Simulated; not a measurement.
# VHg3, PBE with spin-orbit coupling: a self-consistent calculation at fixed positions

Program: an electronic-structure code (development build), plane waves with its own PAW datasets. The cell is a known structure type with other elements put in, at an estimated volume. It was generated, and needn't be a real material.

## Input

Lengths are in Å, energies in eV and positions fractional. Keys for the starting density, mixing and convergence are left out.

```yaml
crystal:
  lattice:
    - [4.538196, 0.0, 0.0]
    - [0.0, 4.538196, 0.0]
    - [0.0, 0.0, 4.538196]
  atoms:
    - { symbol: V, position: [0.0, 0.0, 0.0] }
    - { symbol: Hg, position: [0.0, 0.5, 0.5] }
    - { symbol: Hg, position: [0.5, 0.0, 0.5] }
    - { symbol: Hg, position: [0.5, 0.5, 0.0] }
kpoints:
  mp_grid: { grid: [4, 4, 4], shift: [0.5, 0.5, 0.5] }
magnetization:
  noncollinear: true
  spin_orbit: true
scf:
  occupations: { method: cold, width: 0.0145 }
hamiltonian:
  pseudopotentials: { kind: paw_fr }
  xc: pbe
basis:
  ecutwfc: 420
```

## Result

- Free energy: -44472.6606 eV per cell, -11118.1651 eV per atom (its zero depends on the PAW datasets)
- Energy extrapolated to zero smearing: -44472.6602 eV per cell
- Valence electrons: 73
- k-points at the start of the run: 4
- Spin: spinor wavefunctions, with every site's spin moment under 0.01 μB

Electrons near each atom are the smooth valence density's integral over a sphere (radii in Å: V 1.40, Hg 1.40). The spheres may overlap, only waves up to 11 Å⁻¹ are summed, and the values aren't ionic charges.

| Atom | Electrons |
|---|---|
| V 1 | 11.54 |
| Hg 2 | 18.52 |
| Hg 3 | 18.52 |
| Hg 4 | 18.52 |

Long-wave Fourier components of the smooth valence density, as its integral over the cell times exp(-iG·r), in electrons:

| h k l | d, Å | Re | Im |
|---|---|---|---|
| 0 0 1 | 4.538 | -5.65 | 0.00 |
| 0 1 0 | 4.538 | -5.65 | 0.00 |
| 1 0 0 | 4.538 | -5.65 | 0.00 |
| 0 1 1 | 3.209 | -4.58 | 0.00 |
| 0 1 -1 | 3.209 | -4.58 | 0.00 |
| 1 0 1 | 3.209 | -4.58 | 0.00 |
| 1 0 -1 | 3.209 | -4.58 | 0.00 |
| 1 1 0 | 3.209 | -4.58 | 0.00 |
| 1 -1 0 | 3.209 | -4.58 | 0.00 |
| 1 1 1 | 2.620 | 40.4 | 0.00 |
| 1 1 -1 | 2.620 | 40.4 | 0.00 |
| 1 -1 1 | 2.620 | 40.4 | 0.00 |
| 1 -1 -1 | 2.620 | 40.4 | 0.00 |
| 0 0 2 | 2.269 | 34.4 | 0.00 |

A later search on this cell and these settings reached a state 159 meV per atom lower, so the state above isn't the ground state.
